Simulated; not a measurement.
# Y4Sn8, r2SCAN: a self-consistent calculation at fixed positions

Program: an electronic-structure code (development build), plane waves with its own PAW datasets. The cell is a slab in vacuum. It was generated, and needn't be a real material.

## Input

Lengths are in Å, energies in eV and positions fractional. Keys for the starting density, mixing and convergence are left out.

```yaml
crystal:
  lattice:
    - [6.423622, 0.0, 0.0]
    - [1.528247, -4.080212, 0.0]
    - [0.0, 0.0, 26.66813495]
  atoms:
    - { symbol: "Y", position: [0.798661, 0.869151, 0.3325885] }
    - { symbol: "Y", position: [0.426664, 0.531967, 0.44118893] }
    - { symbol: "Y", position: [0.029467, 0.25757, 0.55746302] }
    - { symbol: "Y", position: [0.637089, 0.950156, 0.66412829] }
    - { symbol: Sn, position: [0.363875, 0.580938, 0.31873245] }
    - { symbol: Sn, position: [0.98703, 0.242995, 0.42833609] }
    - { symbol: Sn, position: [0.57728, 0.959177, 0.53754143] }
    - { symbol: Sn, position: [0.194403, 0.64752, 0.64690353] }
    - { symbol: Sn, position: [0.229188, 0.146322, 0.35436188] }
    - { symbol: Sn, position: [0.85303, 0.828766, 0.46330859] }
    - { symbol: Sn, position: [0.46606, 0.531269, 0.57443912] }
    - { symbol: Sn, position: [0.076627, 0.229777, 0.68126755] }
kpoints:
  mp_grid: { grid: [3, 5, 1], shift: [0.0, 0.0, 0.0] }
magnetization:
  spin_polarized: false
scf:
  occupations: { method: fermi_dirac }
  lower_state_search: "off"
hamiltonian:
  pseudopotentials: { kind: paw }
  xc: r2scan
efield:
  axis: 3
  dipole_correction: true
basis:
  ecutwfc: 500
```

## Result

- Free energy: -63743.7625 eV per cell, -5311.9802 eV per atom (its zero depends on the PAW datasets)
- Energy extrapolated to zero smearing: -63743.6635 eV per cell
- Valence electrons: 156
- k-points at the start of the run: 8
- Spin: not polarised

Electrons near each atom are the smooth valence density's integral over a sphere (radii in Å: Y 1.40, Sn 1.40). The spheres may overlap, only waves up to 11 Å⁻¹ are summed, and the values aren't ionic charges.

| Atom | Electrons |
|---|---|
| Y 1 | 8.70 |
| Y 2 | 8.78 |
| Y 3 | 8.78 |
| Y 4 | 8.72 |
| Sn 5 | 12.53 |
| Sn 6 | 12.74 |
| Sn 7 | 12.70 |
| Sn 8 | 12.72 |
| Sn 9 | 12.70 |
| Sn 10 | 12.67 |
| Sn 11 | 12.72 |
| Sn 12 | 12.58 |

Long-wave Fourier components of the smooth valence density, as its integral over the cell times exp(-iG·r), in electrons:

| h k l | d, Å | Re | Im |
|---|---|---|---|
| 0 0 1 | 26.668 | -112 | 0.16 |
| 0 0 2 | 13.334 | 21.2 | -0.44 |
| 0 0 3 | 8.889 | 34.9 | 0.50 |
| 0 0 4 | 6.667 | -24.3 | 0.04 |
| 1 0 0 | 6.016 | 3.03 | -14.9 |
| 1 0 1 | 5.868 | -1.24 | 7.52 |
| 1 0 -1 | 5.868 | -0.21 | 1.23 |
| 1 0 2 | 5.483 | -4.69 | 23.0 |
| 1 0 -2 | 5.483 | -2.81 | 10.3 |
| 0 0 5 | 5.334 | -13.8 | -0.90 |
| 1 0 3 | 4.982 | 9.59 | -51.3 |
| 1 0 -3 | 4.982 | 2.12 | -4.67 |
| 1 0 4 | 4.466 | -9.12 | 51.6 |
| 1 0 -4 | 4.466 | 1.69 | -9.84 |

This state isn't known to be the ground state.
